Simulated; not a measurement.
# Si2Y2Pt2, a composed functional: a self-consistent calculation at fixed positions

Program: an electronic-structure code (development build), plane waves with its own PAW datasets. The cell is a known structure type with other elements put in, at an estimated volume. It was generated, and needn't be a real material.

## Input

Lengths are in Å, energies in eV and positions fractional. Keys for the starting density, mixing and convergence are left out.

```yaml
crystal:
  lattice:
    - [4.170884, 0.0, 0.0]
    - [-2.085442, 3.612094, 0.0]
    - [0.0, 0.0, 7.339899]
  atoms:
    - { symbol: Si, position: [0.3333, 0.6667, 0.775] }
    - { symbol: Si, position: [0.6666, 0.3333, 0.275] }
    - { symbol: "Y", position: [0.0, 0.0, 0.0] }
    - { symbol: "Y", position: [0.0, 0.0, 0.5] }
    - { symbol: Pt, position: [0.3333, 0.6667, 0.234] }
    - { symbol: Pt, position: [0.6666, 0.3333, 0.734] }
kpoints:
  mp_grid: { grid: [3, 3, 2], shift: [0, 0, 0] }
magnetization:
  spin_polarized: false
scf:
  occupations: { method: fermi_dirac }
hamiltonian:
  pseudopotentials: { kind: paw }
  xc:
    exchange: hjs_pbesol
    correlation: pbesol
    exx: { coeff: 0.298, omega: 0.221 }
basis:
  ecutwfc: 420
```

## Result

The hybrid ran on the mesh above. Its free energy and density were then corrected to a 5×5×3 mesh, by adding the change that a PBEsol run showed between the two meshes.

- Free energy: -33751.5736 eV per cell, -5625.2623 eV per atom (its zero depends on the PAW datasets)
- Valence electrons: 66
- k-points at the start of the run: 8
- Spin: not polarised

Electrons near each atom are the smooth valence density's integral over a sphere (radii in Å: Si 1.40, Y 1.40, Pt 1.40). The spheres may overlap, only waves up to 11 Å⁻¹ are summed, and the values aren't ionic charges.

| Atom | Electrons |
|---|---|
| Si 1 | 3.70 |
| Si 2 | 3.70 |
| Y 3 | 8.91 |
| Y 4 | 8.91 |
| Pt 5 | 17.34 |
| Pt 6 | 17.34 |

Long-wave Fourier components of the smooth valence density, as the integral over the cell of the density times exp(-iG·r), in electrons:

| h k l | d, Å | Re | Im |
|---|---|---|---|
| 0 0 2 | 3.670 | -15.5 | -4.02 |
| 0 1 0 | 3.612 | -1.63 | 0.00 |
| 1 0 0 | 3.612 | -1.63 | 0.00 |
| 1 -1 0 | 3.612 | -1.63 | 0.00 |
| 0 1 1 | 3.241 | 17.9 | 2.41 |
| 0 1 -1 | 3.241 | -17.9 | 2.41 |
| 1 0 1 | 3.241 | -17.9 | -2.42 |
| 1 0 -1 | 3.241 | 17.9 | -2.41 |
| 1 -1 1 | 3.241 | 17.9 | 2.42 |
| 1 -1 -1 | 3.241 | -17.9 | 2.41 |
| 0 1 2 | 2.574 | 18.1 | 1.62 |
| 0 1 -2 | 2.574 | 18.1 | -1.62 |
| 1 0 2 | 2.574 | 18.1 | 1.63 |
| 1 0 -2 | 2.574 | 18.1 | -1.62 |

This state isn't known to be the ground state.
